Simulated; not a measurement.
# SnH6K2O6, PBE: a self-consistent calculation at fixed positions

Program: an electronic-structure code (development build), plane waves with its own PAW datasets. The cell is strained, with displaced atoms. It was generated, and needn't be a real material.

## Input

Lengths are in Å, energies in eV and positions fractional. Keys for the starting density, mixing and convergence are left out.

```yaml
crystal:
  lattice:
    - [3.255711, 1.883926, 4.189101]
    - [-3.23768, 1.849946, 4.190316]
    - [-0.020413, -3.700413, 4.174912]
  atoms:
    - { symbol: Sn, position: [0.997136, 0.000242, 0.003954] }
    - { symbol: H, position: [0.241427, 0.358662, 0.799812] }
    - { symbol: H, position: [0.796507, 0.233942, 0.365646] }
    - { symbol: H, position: [0.355888, 0.797718, 0.236407] }
    - { symbol: H, position: [0.763398, 0.639879, 0.202879] }
    - { symbol: H, position: [0.197107, 0.763382, 0.642021] }
    - { symbol: H, position: [0.638001, 0.207566, 0.753359] }
    - { symbol: K, position: [0.288863, 0.289973, 0.277889] }
    - { symbol: K, position: [0.713698, 0.715819, 0.714479] }
    - { symbol: O, position: [0.298643, 0.179632, 0.799044] }
    - { symbol: O, position: [0.801736, 0.295429, 0.173149] }
    - { symbol: O, position: [0.176402, 0.801086, 0.298453] }
    - { symbol: O, position: [0.708435, 0.825381, 0.197647] }
    - { symbol: O, position: [0.190567, 0.708666, 0.821559] }
    - { symbol: O, position: [0.820754, 0.197438, 0.704261] }
kpoints:
  mp_grid: { grid: [4, 4, 4], shift: [0.5, 0.0, 0.0] }
magnetization:
  spin_polarized: false
scf:
  occupations: { method: fermi_dirac }
  lower_state_search: "off"
hamiltonian:
  pseudopotentials: { kind: paw }
  xc: pbe
basis:
  ecutwfc: 420
```

## Result

- Free energy: -12604.2611 eV per cell, -840.2841 eV per atom (its zero depends on the PAW datasets)
- Energy extrapolated to zero smearing: -12604.2611 eV per cell
- Valence electrons: 74
- k-points at the start of the run: 32
- Spin: not polarised

Electrons near each atom are the smooth valence density's integral over a sphere (radii in Å: Sn 1.40, H 0.66, K 1.40, O 0.95). The spheres may overlap, only waves up to 11 Å⁻¹ are summed, and the values aren't ionic charges.

| Atom | Electrons |
|---|---|
| Sn 1 | 13.01 |
| H 2 | 1.12 |
| H 3 | 0.98 |
| H 4 | 1.11 |
| H 5 | 1.04 |
| H 6 | 1.16 |
| H 7 | 1.08 |
| K 8 | 7.87 |
| K 9 | 7.87 |
| O 10 | 5.90 |
| O 11 | 5.87 |
| O 12 | 5.91 |
| O 13 | 5.90 |
| O 14 | 5.92 |
| O 15 | 5.90 |

Long-wave Fourier components of the smooth valence density, as its integral over the cell times exp(-iG·r), in electrons:

| h k l | d, Å | Re | Im |
|---|---|---|---|
| 1 0 0 | 5.145 | 13.0 | 0.41 |
| 0 1 0 | 5.107 | 12.9 | 0.01 |
| 0 0 1 | 5.079 | 13.0 | -0.14 |
| 0 1 1 | 4.188 | 8.00 | -0.42 |
| 1 1 1 | 4.185 | 9.85 | -0.12 |
| 1 1 0 | 4.176 | 8.20 | 1.16 |
| 1 0 1 | 4.166 | 8.07 | -0.02 |
| 1 -1 0 | 3.247 | 8.92 | -0.22 |
| 1 0 -1 | 3.237 | 9.05 | 0.35 |
| 0 1 -1 | 3.208 | 8.72 | -0.34 |
| 1 -1 -1 | 2.748 | 5.96 | 0.42 |
| 2 1 1 | 2.745 | 4.24 | 0.71 |
| 1 2 1 | 2.740 | 4.41 | 0.11 |
| 1 1 2 | 2.728 | 4.88 | -0.65 |

This state isn't known to be the ground state.
